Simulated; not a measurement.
# Pa, PBE: a self-consistent calculation at fixed positions

Program: an electronic-structure code (development build), plane waves with its own PAW datasets. The cell matches entry 1537782 of the Crystallography Open Database, at 1.024 times its volume per atom.

## Input

Lengths are in Å, energies in eV and positions fractional. Keys for the starting density, mixing and convergence are left out.

```yaml
crystal:
  lattice:
    - [-1.985921, 1.985921, 1.635109]
    - [1.985921, -1.985921, 1.635109]
    - [1.985921, 1.985921, -1.635109]
  atoms:
    - { symbol: Pa, position: [0.0, 0.0, 0.0] }
kpoints:
  mp_grid: { grid: [7, 7, 6], shift: [0.5, 0.5, 0.5] }
magnetization:
  spin_polarized: false
scf:
  occupations: { method: methfessel_paxton, width: 0.0238 }
  lower_state_search: "off"
hamiltonian:
  pseudopotentials: { kind: paw }
  xc: pbe
basis:
  ecutwfc: 420
```

## Result

- Free energy: -13647.7548 eV per cell, -13647.7548 eV per atom (its zero depends on the PAW datasets)
- Energy extrapolated to zero smearing: -13647.7549 eV per cell
- Valence electrons: 13
- k-points at the start of the run: 84
- Spin: not polarised

Electrons near each atom are the smooth valence density's integral over a sphere (radii in Å: Pa 1.40). The spheres may overlap, only waves up to 11 Å⁻¹ are summed, and the values aren't ionic charges.

| Atom | Electrons |
|---|---|
| Pa 1 | 9.96 |

Long-wave Fourier components of the smooth valence density, as its integral over the cell times exp(-iG·r), in electrons:

| h k l | d, Å | Re | Im |
|---|---|---|---|
| 1 -1 0 | 2.808 | 4.06 | 0.00 |
| 0 0 1 | 2.808 | 4.10 | 0.00 |
| 0 1 0 | 2.525 | 3.19 | 0.00 |
| 0 1 -1 | 2.525 | 3.19 | 0.00 |
| 1 0 0 | 2.525 | 3.19 | 0.00 |
| 1 0 -1 | 2.525 | 3.19 | 0.00 |
| 1 -1 1 | 1.986 | 1.55 | 0.00 |
| 1 -1 -1 | 1.986 | 1.55 | 0.00 |
| 1 1 -1 | 1.635 | 0.60 | 0.00 |
| 0 1 1 | 1.561 | 0.39 | 0.00 |
| 0 1 -2 | 1.561 | 0.40 | 0.00 |
| 1 0 1 | 1.561 | 0.39 | 0.00 |
| 1 0 -2 | 1.561 | 0.40 | 0.00 |
| 1 -2 0 | 1.561 | 0.39 | 0.00 |

This state isn't known to be the ground state.
